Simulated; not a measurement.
# LuH2, Hartree-Fock: a self-consistent calculation at fixed positions

Program: an electronic-structure code (development build), plane waves with its own PAW datasets. The cell matches entry 9009021 of the Crystallography Open Database, at 0.971 times its volume per atom.

## Input

Lengths are in Å, energies in eV and positions fractional. Keys for the starting density, mixing and convergence are left out.

```yaml
crystal:
  lattice:
    - [0.0, 2.492188, 2.492188]
    - [2.492188, 0.0, 2.492188]
    - [2.492188, 2.492188, 0.0]
  atoms:
    - { symbol: Lu, position: [0.0, 0.0, 0.0] }
    - { symbol: H, position: [0.25, 0.25, 0.25] }
    - { symbol: H, position: [0.75, 0.75, 0.75] }
kpoints:
  mp_grid: { grid: [4, 4, 4], shift: [0, 0, 0] }
magnetization:
  spin_polarized: false
scf:
  occupations: { method: fermi_dirac }
hamiltonian:
  pseudopotentials: { kind: paw }
  xc: hf
basis:
  ecutwfc: 420
```

## Result

The hybrid ran on the mesh above. Its free energy and density were then corrected to a 6×6×6 mesh, by adding the change that a PBE run showed between the two meshes.

- Free energy: -14640.9801 eV per cell, -4880.3267 eV per atom (its zero depends on the PAW datasets)
- Valence electrons: 27
- k-points at the start of the run: 8
- Spin: not polarised

Electrons near each atom are the smooth valence density's integral over a sphere (radii in Å: Lu 1.40, H 0.66). The spheres may overlap, only waves up to 11 Å⁻¹ are summed, and the values aren't ionic charges.

| Atom | Electrons |
|---|---|
| Lu 1 | 22.87 |
| H 2 | 0.76 |
| H 3 | 0.76 |

Long-wave Fourier components of the smooth valence density, as its integral over the cell times exp(-iG·r), in electrons:

| h k l | d, Å | Re | Im |
|---|---|---|---|
| 0 0 1 | 2.878 | 16.7 | 0.00 |
| 0 1 0 | 2.878 | 16.7 | 0.00 |
| 1 0 0 | 2.878 | 16.7 | 0.00 |
| 1 1 1 | 2.878 | 16.7 | 0.00 |
| 0 1 1 | 2.492 | 13.9 | 0.00 |
| 1 0 1 | 2.492 | 13.9 | 0.00 |
| 1 1 0 | 2.492 | 13.9 | 0.00 |
| 0 1 -1 | 1.762 | 11.8 | 0.00 |
| 1 0 -1 | 1.762 | 11.8 | 0.00 |
| 1 1 2 | 1.762 | 11.8 | 0.00 |
| 1 2 1 | 1.762 | 11.8 | 0.00 |
| 1 -1 0 | 1.762 | 11.8 | 0.00 |
| 2 1 1 | 1.762 | 11.8 | 0.00 |
| 0 1 2 | 1.503 | 8.61 | 0.00 |

This state isn't known to be the ground state.
